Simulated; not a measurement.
# SrPt3Al2, a composed functional: a self-consistent calculation at fixed positions

Program: an electronic-structure code (development build), plane waves with its own PAW datasets. The cell is a known structure type with other elements put in, at an estimated volume, with no exact symmetry. It was generated, and needn't be a real material.

## Input

Lengths are in Å, energies in eV and positions fractional. Keys for the starting density, mixing and convergence are left out.

```yaml
crystal:
  lattice:
    - [5.75421562, 0.00562831, 0.03861296]
    - [-2.87223304, 4.88137651, -0.06370569]
    - [0.02655031, -0.03525221, 3.89767924]
  atoms:
    - { symbol: Sr, position: [0.020403, 0.968205, 0.05455] }
    - { symbol: Pt, position: [0.489876, 0.019462, 0.468264] }
    - { symbol: Pt, position: [0.537765, 0.522158, 0.517759] }
    - { symbol: Pt, position: [0.005227, 0.449774, 0.567258] }
    - { symbol: Al, position: [0.709497, 0.384377, 0.062781] }
    - { symbol: Al, position: [0.280785, 0.655919, 0.025206] }
kpoints:
  mp_grid: { grid: [4, 4, 5], shift: [0.0, 0.5, 0.5] }
magnetization:
  spin_polarized: false
scf:
  occupations: { method: cold, width: 0.0304 }
  lower_state_search: "off"
hamiltonian:
  pseudopotentials: { kind: paw }
  xc: { exchange: rpbe, correlation: pbe }
basis:
  ecutwfc: 420
```

## Result

- Free energy: -42246.4137 eV per cell, -7041.0689 eV per atom (its zero depends on the PAW datasets)
- Energy extrapolated to zero smearing: -42246.4134 eV per cell
- Valence electrons: 70
- k-points at the start of the run: 40
- Spin: not polarised

Electrons near each atom are the smooth valence density's integral over a sphere (radii in Å: Sr 1.40, Pt 1.40, Al 1.40). The spheres may overlap, only waves up to 11 Å⁻¹ are summed, and the values aren't ionic charges.

| Atom | Electrons |
|---|---|
| Sr 1 | 8.14 |
| Pt 2 | 17.11 |
| Pt 3 | 17.09 |
| Pt 4 | 17.26 |
| Al 5 | 2.78 |
| Al 6 | 2.64 |

Long-wave Fourier components of the smooth valence density, as its integral over the cell times exp(-iG·r), in electrons:

| h k l | d, Å | Re | Im |
|---|---|---|---|
| 1 0 0 | 4.962 | -8.03 | 1.12 |
| 1 -1 0 | 4.953 | -8.91 | -1.76 |
| 0 1 0 | 4.884 | -9.14 | -2.65 |
| 0 0 1 | 3.897 | -30.3 | 1.56 |
| 1 -1 1 | 3.094 | 10.3 | -4.10 |
| 0 1 -1 | 3.073 | 12.2 | 13.1 |
| 1 0 1 | 3.068 | 15.3 | 1.99 |
| 1 0 -1 | 3.061 | 16.0 | -6.32 |
| 1 -1 -1 | 3.032 | 15.2 | 0.40 |
| 0 1 1 | 3.019 | 14.4 | -5.17 |
| 2 -1 0 | 2.877 | -4.87 | 8.24 |
| 1 1 0 | 2.836 | -5.79 | -5.81 |
| 1 -2 0 | 2.831 | -7.62 | -11.7 |
| 2 0 0 | 2.481 | 28.5 | -4.46 |

This state isn't known to be the ground state.
